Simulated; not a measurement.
# PrCo2B2, PBE: a self-consistent calculation at fixed positions

Program: an electronic-structure code (development build), plane waves with its own PAW datasets. The cell matches entry 1511003 of the Crystallography Open Database, at 1.017 times its volume per atom.

## Input

Lengths are in Å, energies in eV and positions fractional. Keys for the starting density, mixing and convergence are left out.

```yaml
crystal:
  lattice:
    - [0.0, 3.618987, 0.0]
    - [3.618987, 0.0, 0.0]
    - [1.809493, 1.809493, -5.003826]
  atoms:
    - { symbol: Pr, position: [0.0, 0.0, 0.0] }
    - { symbol: Co, position: [0.75, 0.25, 0.5] }
    - { symbol: Co, position: [0.25, 0.75, 0.5] }
    - { symbol: B, position: [0.375, 0.375, 0.25] }
    - { symbol: B, position: [0.625, 0.625, 0.75] }
kpoints:
  mp_grid: { grid: [5, 5, 4], shift: [0.5, 0.5, 0.0] }
magnetization:
  spin_polarized: false
scf:
  occupations: { method: methfessel_paxton, width: 0.0694 }
  lower_state_search: "off"
hamiltonian:
  pseudopotentials: { kind: paw }
  xc: pbe
basis:
  ecutwfc: 420
```

## Result

- Free energy: -17499.6744 eV per cell, -3499.9349 eV per atom (its zero depends on the PAW datasets)
- Energy extrapolated to zero smearing: -17499.6731 eV per cell
- Valence electrons: 53
- k-points at the start of the run: 33
- Spin: not polarised

Electrons near each atom are the smooth valence density's integral over a sphere (radii in Å: Pr 1.40, Co 1.39, B 1.15). The spheres may overlap, only waves up to 11 Å⁻¹ are summed, and the values aren't ionic charges.

| Atom | Electrons |
|---|---|
| Pr 1 | 10.55 |
| Co 2 | 16.97 |
| Co 3 | 16.97 |
| B 4 | 2.68 |
| B 5 | 2.68 |

Long-wave Fourier components of the smooth valence density, as its integral over the cell times exp(-iG·r), in electrons:

| h k l | d, Å | Re | Im |
|---|---|---|---|
| 0 0 1 | 5.004 | -21.0 | 0.00 |
| 0 1 0 | 3.403 | 4.28 | 0.00 |
| 1 0 0 | 3.403 | 4.28 | 0.00 |
| 0 1 1 | 3.403 | 4.28 | 0.00 |
| 1 0 1 | 3.403 | 4.28 | 0.00 |
| 1 1 1 | 2.559 | -16.7 | 0.00 |
| 1 -1 0 | 2.559 | -16.7 | 0.00 |
| 0 0 2 | 2.502 | 24.6 | 0.00 |
| 0 1 -1 | 2.453 | 5.18 | 0.00 |
| 1 0 -1 | 2.453 | 5.18 | 0.00 |
| 0 1 2 | 2.453 | 5.18 | 0.00 |
| 1 0 2 | 2.453 | 5.18 | 0.00 |
| 1 1 0 | 2.278 | 24.5 | 0.00 |
| 1 1 2 | 2.278 | 24.5 | 0.00 |

This state isn't known to be the ground state.
